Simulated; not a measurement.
# Si4Nd2Ru2, PBE +U: a self-consistent calculation at fixed positions

Program: an electronic-structure code (development build), plane waves with its own PAW datasets. The cell is strained, with displaced atoms. It was generated, and needn't be a real material.

## Input

Lengths are in Å, energies in eV and positions fractional. Keys for the starting density, mixing and convergence are left out.

```yaml
crystal:
  lattice:
    - [4.367889, 0.029413, 0.330412]
    - [0.026665, 4.218147, 0.012953]
    - [-1.112663, 0.014284, 7.911155]
  atoms:
    - { symbol: Si, position: [0.041639, 0.244252, 0.086675] }
    - { symbol: Si, position: [0.958519, 0.748853, 0.906451] }
    - { symbol: Si, position: [0.658263, 0.242854, 0.492301] }
    - { symbol: Si, position: [0.339529, 0.743582, 0.515555] }
    - { symbol: Nd, position: [0.411314, 0.259141, 0.799634] }
    - { symbol: Nd, position: [0.585087, 0.754412, 0.195679] }
    - { symbol: Ru, position: [0.101363, 0.246508, 0.390466] }
    - { symbol: Ru, position: [0.876553, 0.754238, 0.605781] }
kpoints:
  mp_grid: { grid: [4, 4, 3], shift: [0.0, 0.5, 0.0] }
magnetization:
  spin_polarized: true
scf:
  occupations: { method: fermi_dirac }
hamiltonian:
  pseudopotentials: { kind: paw }
  xc: pbe
  hubbard: { projectors: atomic, sites: [{ species: Nd, l: f, u_eff: 3.76 }] }
basis:
  ecutwfc: 420
```

## Result

- Free energy: -28966.5398 eV per cell, -3620.8175 eV per atom (its zero depends on the PAW datasets)
- Energy extrapolated to zero smearing: -28966.4772 eV per cell
- Valence electrons: 76
- k-points at the start of the run: 24
- Spin: collinear
- Total spin moment of the cell: about 6.3 μB

Electrons near each atom are the smooth valence density's integral over a sphere (radii in Å: Si 1.40, Nd 1.40, Ru 1.40). The spheres may overlap, only waves up to 11 Å⁻¹ are summed, and the values aren't ionic charges. The spin moments are the program's own, from other spheres that don't overlap.

| Atom | Electrons | Spin moment, μB |
|---|---|---|
| Si 1 | 3.45 | -0.01 |
| Si 2 | 3.46 | -0.01 |
| Si 3 | 4.18 | 0.00 |
| Si 4 | 4.08 | 0.00 |
| Nd 5 | 11.56 | 2.99 |
| Nd 6 | 11.53 | 3.01 |
| Ru 7 | 15.49 | -0.01 |
| Ru 8 | 15.56 | -0.01 |

Long-wave Fourier components of the smooth valence density, as its integral over the cell times exp(-iG·r), in electrons:

| h k l | d, Å | Re | Im |
|---|---|---|---|
| 0 0 1 | 7.973 | -16.3 | 0.13 |
| 1 0 0 | 4.371 | 4.85 | 1.13 |
| 0 1 0 | 4.218 | 0.40 | 0.00 |
| 0 0 2 | 3.986 | -3.26 | -0.41 |
| 1 0 -1 | 3.941 | -12.2 | -0.23 |
| 0 1 1 | 3.736 | -1.43 | -0.66 |
| 1 0 1 | 3.733 | -14.8 | -1.78 |
| 0 1 -1 | 3.721 | 0.49 | 0.73 |
| 1 1 0 | 3.056 | -17.7 | -0.53 |
| 1 0 -2 | 3.044 | -3.93 | -0.63 |
| 1 -1 0 | 3.015 | 18.6 | 1.37 |
| 0 1 2 | 2.904 | 24.6 | 0.16 |
| 1 1 -1 | 2.894 | 25.2 | 0.52 |
| 0 1 -2 | 2.890 | -23.9 | 0.93 |

This state isn't known to be the ground state. An open f shell has many self-consistent states, and a run often ends in a higher one.
